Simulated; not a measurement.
# LuS2Rb, PBE: a self-consistent calculation at fixed positions

Program: an electronic-structure code (development build), plane waves with its own PAW datasets. The cell is strained, with displaced atoms. It was generated, and needn't be a real material.

## Input

Lengths are in Å, energies in eV and positions fractional. Keys for the starting density, mixing and convergence are left out.

```yaml
crystal:
  lattice:
    - [1.987157, 3.422972, 0.043263]
    - [-2.062176, 3.466284, 0.047974]
    - [0.016021, -2.195941, 7.737895]
  atoms:
    - { symbol: Lu, position: [0.440968, 0.534242, 0.489531] }
    - { symbol: S, position: [0.232649, 0.174068, 0.67272] }
    - { symbol: S, position: [0.798469, 0.788051, 0.316328] }
    - { symbol: Rb, position: [0.030127, 0.00495, 0.980593] }
kpoints:
  mp_grid: { grid: [5, 5, 3], shift: [0.5, 0.0, 0.0] }
magnetization:
  spin_polarized: false
scf:
  occupations: { method: fermi_dirac }
  lower_state_search: "off"
hamiltonian:
  pseudopotentials: { kind: paw }
  xc: pbe
basis:
  ecutwfc: 420
```

## Result

- Free energy: -19810.7750 eV per cell, -4952.6937 eV per atom (its zero depends on the PAW datasets)
- Energy extrapolated to zero smearing: -19810.7750 eV per cell
- Valence electrons: 46
- k-points at the start of the run: 38
- Spin: not polarised

Electrons near each atom are the smooth valence density's integral over a sphere (radii in Å: Lu 1.40, S 1.32, Rb 1.40). The spheres may overlap, only waves up to 11 Å⁻¹ are summed, and the values aren't ionic charges.

| Atom | Electrons |
|---|---|
| Lu 1 | 22.92 |
| S 2 | 5.43 |
| S 3 | 5.44 |
| Rb 4 | 7.48 |

Long-wave Fourier components of the smooth valence density, as its integral over the cell times exp(-iG·r), in electrons:

| h k l | d, Å | Re | Im |
|---|---|---|---|
| 0 0 1 | 7.766 | -20.2 | -0.74 |
| 0 0 2 | 3.883 | 19.7 | 3.52 |
| 0 1 0 | 3.492 | -10.8 | 4.11 |
| 1 0 0 | 3.426 | -11.0 | -7.74 |
| 1 1 -1 | 3.393 | -14.4 | -3.25 |
| 0 1 -1 | 3.359 | 15.8 | -6.37 |
| 1 1 0 | 3.326 | 17.2 | 1.67 |
| 1 0 -1 | 3.304 | 15.6 | 4.85 |
| 0 1 1 | 3.035 | 25.1 | -1.59 |
| 1 0 1 | 2.988 | 23.9 | 6.66 |
| 1 1 -2 | 2.931 | 25.5 | -1.62 |
| 1 1 1 | 2.804 | -8.30 | -3.80 |
| 0 1 -2 | 2.790 | -9.41 | 4.74 |
| 1 0 -2 | 2.762 | -9.63 | -5.97 |

This state isn't known to be the ground state.
